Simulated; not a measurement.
# Y2Se6Ag2Ba2, PBE: a self-consistent calculation at fixed positions

Program: an electronic-structure code (development build), plane waves with its own PAW datasets. The cell is strained, with displaced atoms. It was generated, and needn't be a real material.

## Input

Lengths are in Å, energies in eV and positions fractional. Keys for the starting density, mixing and convergence are left out.

```yaml
crystal:
  lattice:
    - [4.235763, -0.076429, 0.040388]
    - [2.244361, -7.204095, 0.076048]
    - [-0.101338, 0.084685, -11.323761]
  atoms:
    - { symbol: "Y", position: [0.959923, 0.029246, 0.986422] }
    - { symbol: "Y", position: [0.139748, 0.000824, 0.516165] }
    - { symbol: Se, position: [0.571021, 0.731644, 0.933446] }
    - { symbol: Se, position: [0.388111, 0.266575, 0.424164] }
    - { symbol: Se, position: [0.387658, 0.262756, 0.030026] }
    - { symbol: Se, position: [0.620226, 0.721841, 0.559754] }
    - { symbol: Ag, position: [0.526253, 0.923595, 0.748916] }
    - { symbol: Ag, position: [0.369753, 0.092557, 0.258417] }
    - { symbol: Se, position: [0.062858, 0.832357, 0.24371] }
    - { symbol: Se, position: [0.909664, 0.14798, 0.764429] }
    - { symbol: Ba, position: [0.210528, 0.480541, 0.729441] }
    - { symbol: Ba, position: [0.815863, 0.464944, 0.264495] }
kpoints:
  mp_grid: { grid: [5, 3, 2], shift: [0.5, 0.5, 0.5] }
magnetization:
  spin_polarized: false
scf:
  occupations: { method: fermi_dirac }
  lower_state_search: "off"
hamiltonian:
  pseudopotentials: { kind: paw }
  xc: pbe
basis:
  ecutwfc: 420
```

## Result

- Free energy: -67607.8866 eV per cell, -5633.9906 eV per atom (its zero depends on the PAW datasets)
- Energy extrapolated to zero smearing: -67607.8865 eV per cell
- Valence electrons: 176
- k-points at the start of the run: 15
- Spin: not polarised

Electrons near each atom are the smooth valence density's integral over a sphere (radii in Å: Y 1.40, Se 1.40, Ag 1.40, Ba 1.40). The spheres may overlap, only waves up to 11 Å⁻¹ are summed, and the values aren't ionic charges.

| Atom | Electrons |
|---|---|
| Y 1 | 8.88 |
| Y 2 | 8.88 |
| Se 3 | 15.02 |
| Se 4 | 15.29 |
| Se 5 | 15.11 |
| Se 6 | 15.19 |
| Ag 7 | 18.21 |
| Ag 8 | 18.21 |
| Se 9 | 14.97 |
| Se 10 | 15.18 |
| Ba 11 | 7.35 |
| Ba 12 | 7.37 |

Long-wave Fourier components of the smooth valence density, as its integral over the cell times exp(-iG·r), in electrons:

| h k l | d, Å | Re | Im |
|---|---|---|---|
| 0 0 1 | 11.321 | 0.25 | 3.78 |
| 0 1 0 | 7.162 | 42.2 | -5.02 |
| 0 1 -1 | 6.093 | 16.7 | -6.02 |
| 0 1 1 | 6.013 | -11.3 | 0.29 |
| 0 0 2 | 5.661 | -17.0 | 9.52 |
| 0 1 -2 | 4.473 | -29.3 | -2.76 |
| 0 1 2 | 4.409 | -11.2 | 1.25 |
| 1 1 0 | 4.099 | -24.4 | -12.0 |
| 1 0 0 | 4.021 | -28.4 | -12.7 |
| 1 1 -1 | 3.882 | -12.9 | 2.64 |
| 1 1 1 | 3.828 | 26.4 | 7.94 |
| 1 0 -1 | 3.805 | 26.7 | 11.1 |
| 0 0 3 | 3.774 | 8.41 | 8.07 |
| 1 0 1 | 3.774 | -24.4 | -3.00 |

This state isn't known to be the ground state.
